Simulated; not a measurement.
# Ba4Sb4Tl2, revPBE: a self-consistent calculation at fixed positions

Program: an electronic-structure code (development build), plane waves with its own PAW datasets. The cell is a known structure type with other elements put in, at an estimated volume, with no exact symmetry. It was generated, and needn't be a real material.

## Input

Lengths are in Å, energies in eV and positions fractional. Keys for the starting density, mixing and convergence are left out.

```yaml
crystal:
  lattice:
    - [0.01964962, 0.14413643, 7.1261666]
    - [7.43095615, -3.62637284, 3.50742851]
    - [7.27141851, 3.35385939, -3.46717543]
  atoms:
    - { symbol: Ba, position: [0.323998, 0.063917, 0.651431] }
    - { symbol: Ba, position: [0.689875, 0.953565, 0.311484] }
    - { symbol: Ba, position: [0.221415, 0.655853, 0.061849] }
    - { symbol: Ba, position: [0.817525, 0.336986, 0.949866] }
    - { symbol: Sb, position: [0.269664, 0.821339, 0.392613] }
    - { symbol: Sb, position: [0.697834, 0.161082, 0.612916] }
    - { symbol: Sb, position: [0.208173, 0.389256, 0.818233] }
    - { symbol: Sb, position: [0.791777, 0.579355, 0.201365] }
    - { symbol: Tl, position: [0.230965, 0.493268, 0.495376] }
    - { symbol: Tl, position: [0.777084, 0.494028, 0.519182] }
kpoints:
  mp_grid: { grid: [4, 3, 3], shift: [0.5, 0.5, 0.5] }
magnetization:
  spin_polarized: false
scf:
  occupations: { method: fermi_dirac, width: 0.0127 }
  lower_state_search: "off"
hamiltonian:
  pseudopotentials: { kind: paw }
  xc: revpbe
basis:
  ecutwfc: 420
```

## Result

- Free energy: -72702.8029 eV per cell, -7270.2803 eV per atom (its zero depends on the PAW datasets)
- Energy extrapolated to zero smearing: -72702.8013 eV per cell
- Valence electrons: 126
- k-points at the start of the run: 18
- Spin: not polarised

Electrons near each atom are the smooth valence density's integral over a sphere (radii in Å: Ba 1.40, Sb 1.40, Tl 1.40). The spheres may overlap, only waves up to 11 Å⁻¹ are summed, and the values aren't ionic charges.

| Atom | Electrons |
|---|---|
| Ba 1 | 7.40 |
| Ba 2 | 7.37 |
| Ba 3 | 7.36 |
| Ba 4 | 7.37 |
| Sb 5 | 13.16 |
| Sb 6 | 13.17 |
| Sb 7 | 13.32 |
| Sb 8 | 13.30 |
| Tl 9 | 11.56 |
| Tl 10 | 11.57 |

Long-wave Fourier components of the smooth valence density, as its integral over the cell times exp(-iG·r), in electrons:

| h k l | d, Å | Re | Im |
|---|---|---|---|
| 0 1 1 | 7.347 | 28.3 | 0.20 |
| 0 1 0 | 6.503 | -25.1 | -3.35 |
| 1 1 0 | 6.425 | -4.44 | 1.13 |
| 1 0 -1 | 6.392 | -1.77 | 1.83 |
| 0 0 1 | 6.310 | -26.0 | -0.58 |
| 1 0 0 | 5.142 | 2.34 | -0.87 |
| 1 1 -1 | 4.932 | 6.57 | 1.32 |
| 1 -1 -1 | 4.259 | 24.5 | 2.68 |
| 1 1 1 | 4.168 | -18.2 | -5.10 |
| 1 2 0 | 4.155 | 25.0 | 11.3 |
| 0 2 1 | 4.109 | -18.4 | -0.88 |
| 1 2 1 | 4.048 | -5.65 | -0.16 |
| 1 0 -2 | 4.037 | -21.5 | -8.59 |
| 1 -1 -2 | 4.023 | -1.48 | -1.95 |

This state isn't known to be the ground state.
